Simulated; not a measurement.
# MoSi, a composed functional: a self-consistent calculation at fixed positions

Program: an electronic-structure code (development build), plane waves with its own PAW datasets. The cell is a known structure type with other elements put in, at an estimated volume. It was generated, and needn't be a real material.

## Input

Lengths are in Å, energies in eV and positions fractional. Keys for the starting density, mixing and convergence are left out.

```yaml
crystal:
  lattice:
    - [0.0, 2.40310982, 2.40310982]
    - [2.40310982, 0.0, 2.40310982]
    - [2.40310982, 2.40310982, 0.0]
  atoms:
    - { symbol: Mo, position: [0.0, 0.0, 0.0] }
    - { symbol: Si, position: [0.25, 0.25, 0.25] }
kpoints:
  mp_grid: { grid: [4, 4, 4], shift: [0, 0, 0] }
magnetization:
  spin_polarized: false
scf:
  occupations: { method: gaussian, width: 0.1101 }
hamiltonian:
  pseudopotentials: { kind: paw }
  xc: { preset: r2scan0, exx: 0.129 }
basis:
  ecutwfc: 500
```

## Result

The hybrid ran on the mesh above. Its free energy and density were then corrected to a 6×6×6 mesh, by adding the change that an r2SCAN run showed between the two meshes.

- Free energy: -5600.2861 eV per cell, -2800.1431 eV per atom (its zero depends on the PAW datasets)
- Valence electrons: 18
- k-points at the start of the run: 8
- Spin: not polarised

Electrons near each atom are the smooth valence density's integral over a sphere (radii in Å: Mo 1.40, Si 1.40). The spheres may overlap, only waves up to 11 Å⁻¹ are summed, and the values aren't ionic charges.

| Atom | Electrons |
|---|---|
| Mo 1 | 13.78 |
| Si 2 | 5.62 |

Long-wave Fourier components of the smooth valence density, as its integral over the cell times exp(-iG·r), in electrons:

| h k l | d, Å | Re | Im |
|---|---|---|---|
| 0 0 1 | 2.775 | 7.14 | -0.91 |
| 0 1 0 | 2.775 | 7.14 | -0.91 |
| 1 0 0 | 2.775 | 7.14 | -0.91 |
| 1 1 1 | 2.775 | 7.14 | 0.91 |
| 0 1 1 | 2.403 | 5.44 | 0.00 |
| 1 0 1 | 2.403 | 5.44 | 0.00 |
| 1 1 0 | 2.403 | 5.44 | 0.00 |
| 0 1 -1 | 1.699 | 2.95 | 0.00 |
| 1 0 -1 | 1.699 | 2.95 | 0.00 |
| 1 1 2 | 1.699 | 2.95 | 0.00 |
| 1 -1 0 | 1.699 | 2.95 | 0.00 |
| 1 2 1 | 1.699 | 2.95 | 0.00 |
| 2 1 1 | 1.699 | 2.95 | 0.00 |
| 1 1 -1 | 1.449 | 1.92 | 0.26 |

This state isn't known to be the ground state.
